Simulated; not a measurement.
# Rb2O6C6, a composed functional: a self-consistent calculation at fixed positions

Program: an electronic-structure code (development build), plane waves with its own PAW datasets. The cell is strained, with displaced atoms. It was generated, and needn't be a real material.

## Input

Lengths are in Å, energies in eV and positions fractional. Keys for the starting density, mixing and convergence are left out.

```yaml
crystal:
  lattice:
    - [6.054463, 4.088739, -0.042454]
    - [6.058117, -4.094215, -0.007731]
    - [0.453916, 0.01532, -3.658849]
  atoms:
    - { symbol: Rb, position: [0.66319, 0.661086, 0.911284] }
    - { symbol: Rb, position: [0.336986, 0.339649, 0.086449] }
    - { symbol: O, position: [0.327447, 0.673159, 0.499757] }
    - { symbol: O, position: [0.669914, 0.32776, 0.499591] }
    - { symbol: O, position: [0.326808, 0.005663, 0.743232] }
    - { symbol: O, position: [0.996402, 0.675779, 0.255043] }
    - { symbol: O, position: [0.672627, 0.99404, 0.258583] }
    - { symbol: O, position: [0.004371, 0.328136, 0.738444] }
    - { symbol: C, position: [0.178312, 0.824634, 0.498623] }
    - { symbol: C, position: [0.821969, 0.175893, 0.497425] }
    - { symbol: C, position: [0.174457, 0.002987, 0.631103] }
    - { symbol: C, position: [0.00014, 0.823638, 0.372582] }
    - { symbol: C, position: [0.822888, 0.998844, 0.370232] }
    - { symbol: C, position: [0.000927, 0.180681, 0.634007] }
kpoints:
  mp_grid: { grid: [3, 3, 5], shift: [0.0, 0.5, 0.5] }
magnetization:
  spin_polarized: false
scf:
  occupations: { method: cold, width: 0.2297 }
  lower_state_search: "off"
hamiltonian:
  pseudopotentials: { kind: paw }
  xc: { exchange: r2scan, correlation: pbesol }
basis:
  ecutwfc: 500
```

## Result

- Free energy: -11502.0084 eV per cell, -821.5720 eV per atom (its zero depends on the PAW datasets)
- Energy extrapolated to zero smearing: -11502.0084 eV per cell
- Valence electrons: 78
- k-points at the start of the run: 23
- Spin: not polarised

Electrons near each atom are the smooth valence density's integral over a sphere (radii in Å: Rb 1.40, O 0.95, C 1.06). The spheres may overlap, only waves up to 11 Å⁻¹ are summed, and the values aren't ionic charges.

| Atom | Electrons |
|---|---|
| Rb 1 | 7.49 |
| Rb 2 | 7.49 |
| O 3 | 6.00 |
| O 4 | 5.98 |
| O 5 | 5.99 |
| O 6 | 6.03 |
| O 7 | 6.00 |
| O 8 | 6.07 |
| C 9 | 5.40 |
| C 10 | 5.31 |
| C 11 | 5.38 |
| C 12 | 5.46 |
| C 13 | 5.42 |
| C 14 | 5.52 |

Long-wave Fourier components of the smooth valence density, as its integral over the cell times exp(-iG·r), in electrons:

| h k l | d, Å | Re | Im |
|---|---|---|---|
| 0 1 0 | 6.769 | 6.00 | 0.03 |
| 1 0 0 | 6.757 | 6.02 | -0.08 |
| 1 1 0 | 6.007 | 6.38 | 0.10 |
| 1 -1 0 | 4.091 | -1.60 | -0.05 |
| 0 0 1 | 3.657 | -14.6 | 0.06 |
| 1 2 0 | 3.600 | -3.44 | 0.14 |
| 2 1 0 | 3.594 | -3.36 | -0.11 |
| 0 2 0 | 3.385 | -6.34 | 0.23 |
| 2 0 0 | 3.378 | -6.34 | -0.22 |
| 1 0 1 | 3.327 | 0.65 | 0.01 |
| 1 1 1 | 3.317 | 6.84 | -0.15 |
| 0 1 1 | 3.308 | 0.72 | -0.02 |
| 0 1 -1 | 3.134 | -14.3 | 0.24 |
| 1 0 -1 | 3.115 | -13.9 | -0.10 |

This state isn't known to be the ground state.
